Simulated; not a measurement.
# Ge2Cl10, PBE: a self-consistent calculation at fixed positions

Program: an electronic-structure code (development build), plane waves with its own PAW datasets. The cell is a known structure type with other elements put in, at an estimated volume. It was generated, and needn't be a real material.

## Input

Lengths are in Å, energies in eV and positions fractional. Keys for the starting density, mixing and convergence are left out.

```yaml
crystal:
  lattice:
    - [7.315094, 0.0, 0.0]
    - [-3.657547, 6.335058, 0.0]
    - [0.0, 0.0, 7.833753]
  atoms:
    - { symbol: Ge, position: [0.6667, 0.3333, 0.75] }
    - { symbol: Ge, position: [0.3334, 0.6667, 0.25] }
    - { symbol: Cl, position: [0.84346, 0.68692, 0.75] }
    - { symbol: Cl, position: [0.15654, 0.84346, 0.25] }
    - { symbol: Cl, position: [0.31308, 0.15654, 0.75] }
    - { symbol: Cl, position: [0.15654, 0.31308, 0.25] }
    - { symbol: Cl, position: [0.84346, 0.15654, 0.75] }
    - { symbol: Cl, position: [0.68692, 0.84346, 0.25] }
    - { symbol: Cl, position: [0.6667, 0.3333, 0.4561] }
    - { symbol: Cl, position: [0.3334, 0.6667, 0.9561] }
    - { symbol: Cl, position: [0.6667, 0.3333, 0.0439] }
    - { symbol: Cl, position: [0.3333, 0.6666, 0.5439] }
kpoints:
  mp_grid: { grid: [3, 3, 3], shift: [0.0, 0.0, 0.0] }
magnetization:
  spin_polarized: false
scf:
  occupations: { method: methfessel_paxton, width: 0.1931 }
  lower_state_search: "off"
hamiltonian:
  pseudopotentials: { kind: paw }
  xc: pbe
basis:
  ecutwfc: 420
```

## Result

- Free energy: -19390.6710 eV per cell, -1615.8892 eV per atom (its zero depends on the PAW datasets)
- Energy extrapolated to zero smearing: -19390.6487 eV per cell
- Valence electrons: 98
- k-points at the start of the run: 14
- Spin: not polarised

Electrons near each atom are the smooth valence density's integral over a sphere (radii in Å: Ge 1.40, Cl 1.28). The spheres may overlap, only waves up to 11 Å⁻¹ are summed, and the values aren't ionic charges.

| Atom | Electrons |
|---|---|
| Ge 1 | 13.17 |
| Ge 2 | 13.17 |
| Cl 3 | 6.13 |
| Cl 4 | 6.13 |
| Cl 5 | 6.13 |
| Cl 6 | 6.13 |
| Cl 7 | 6.13 |
| Cl 8 | 6.13 |
| Cl 9 | 6.10 |
| Cl 10 | 6.10 |
| Cl 11 | 6.10 |
| Cl 12 | 6.10 |

Long-wave Fourier components of the smooth valence density, as its integral over the cell times exp(-iG·r), in electrons:

| h k l | d, Å | Re | Im |
|---|---|---|---|
| 0 1 0 | 6.335 | -15.8 | 0.00 |
| 1 0 0 | 6.335 | -15.8 | 0.01 |
| 1 -1 0 | 6.335 | -15.8 | 0.01 |
| 0 1 1 | 4.926 | 23.1 | 0.00 |
| 0 1 -1 | 4.926 | -23.1 | 0.00 |
| 1 0 1 | 4.926 | -23.1 | 0.01 |
| 1 0 -1 | 4.926 | 23.1 | 0.00 |
| 1 -1 1 | 4.926 | 23.1 | 0.00 |
| 1 -1 -1 | 4.926 | -23.1 | 0.00 |
| 0 0 2 | 3.917 | -33.0 | 0.00 |
| 1 1 0 | 3.658 | 29.5 | -0.01 |
| 1 -2 0 | 3.658 | 29.5 | -0.01 |
| 2 -1 0 | 3.658 | 29.5 | -0.02 |
| 0 1 2 | 3.332 | -2.31 | 0.00 |

This state isn't known to be the ground state.
